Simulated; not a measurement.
# F6Rh2, r2SCAN with spin-orbit coupling: a self-consistent calculation at fixed positions

Program: an electronic-structure code (development build), plane waves with its own PAW datasets. The cell is strained, with displaced atoms. It was generated, and needn't be a real material.

## Input

Lengths are in Å, energies in eV and positions fractional. Keys for the starting density, mixing and convergence are left out.

```yaml
crystal:
  lattice:
    - [2.236505, -1.599433, -4.038139]
    - [-0.003436, 2.744327, -4.038224]
    - [3.115049, 1.596817, 4.040904]
  atoms:
    - { symbol: F, position: [0.879306, 0.60479, 0.737985] }
    - { symbol: F, position: [0.251569, 0.923848, 0.759418] }
    - { symbol: F, position: [0.577366, 0.273904, 0.742381] }
    - { symbol: F, position: [0.073541, 0.406897, 0.216302] }
    - { symbol: F, position: [0.758865, 0.078782, 0.256128] }
    - { symbol: F, position: [0.407357, 0.74755, 0.27519] }
    - { symbol: Rh, position: [0.980577, 0.005532, 0.016996], spin: 1, spin_axis: [0.58266, 0.29868, 0.75584] }
    - { symbol: Rh, position: [0.475859, 0.526311, 0.494078], spin: 1, spin_axis: [0.58266, 0.29868, 0.75584] }
kpoints:
  mp_grid: { grid: [5, 5, 4], shift: [0.5, 0.5, 0.0] }
magnetization:
  noncollinear: true
  spin_orbit: true
scf:
  occupations: { method: fermi_dirac }
hamiltonian:
  pseudopotentials: { kind: paw_fr }
  xc: r2scan
basis:
  ecutwfc: 500
```

## Result

- Free energy: -17671.1035 eV per cell, -2208.8879 eV per atom (its zero depends on the PAW datasets)
- Energy extrapolated to zero smearing: -17671.1025 eV per cell
- Valence electrons: 76
- k-points at the start of the run: 100
- Spin: spinor wavefunctions, with every site's spin moment under 0.01 μB

Electrons near each atom are the smooth valence density's integral over a sphere (radii in Å: F 0.96, Rh 1.40). The spheres may overlap, only waves up to 11 Å⁻¹ are summed, and the values aren't ionic charges.

| Atom | Electrons |
|---|---|
| F 1 | 6.77 |
| F 2 | 6.73 |
| F 3 | 6.75 |
| F 4 | 6.76 |
| F 5 | 6.78 |
| F 6 | 6.85 |
| Rh 7 | 16.58 |
| Rh 8 | 17.03 |

Long-wave Fourier components of the smooth valence density, as the integral over the cell of the density times exp(-iG·r), in electrons:

| h k l | d, Å | Re | Im |
|---|---|---|---|
| 0 0 1 | 4.542 | -0.38 | -1.66 |
| 1 0 0 | 4.044 | -0.27 | 0.59 |
| 1 1 -1 | 4.039 | -2.32 | 3.30 |
| 0 1 0 | 4.038 | 0.03 | 1.95 |
| 0 1 -1 | 3.597 | 23.5 | -2.27 |
| 1 1 0 | 3.592 | 24.5 | -0.80 |
| 1 0 -1 | 3.592 | 25.8 | 4.64 |
| 1 0 1 | 2.656 | 19.6 | -0.40 |
| 1 1 -2 | 2.653 | 15.8 | -0.74 |
| 0 1 1 | 2.650 | 17.7 | -4.19 |
| 1 -1 0 | 2.444 | 5.36 | 3.11 |
| 2 1 -1 | 2.443 | 3.18 | 2.78 |
| 1 2 -1 | 2.441 | 0.04 | 0.11 |
| 0 1 -2 | 2.293 | 2.45 | 0.28 |

This state isn't known to be the ground state.
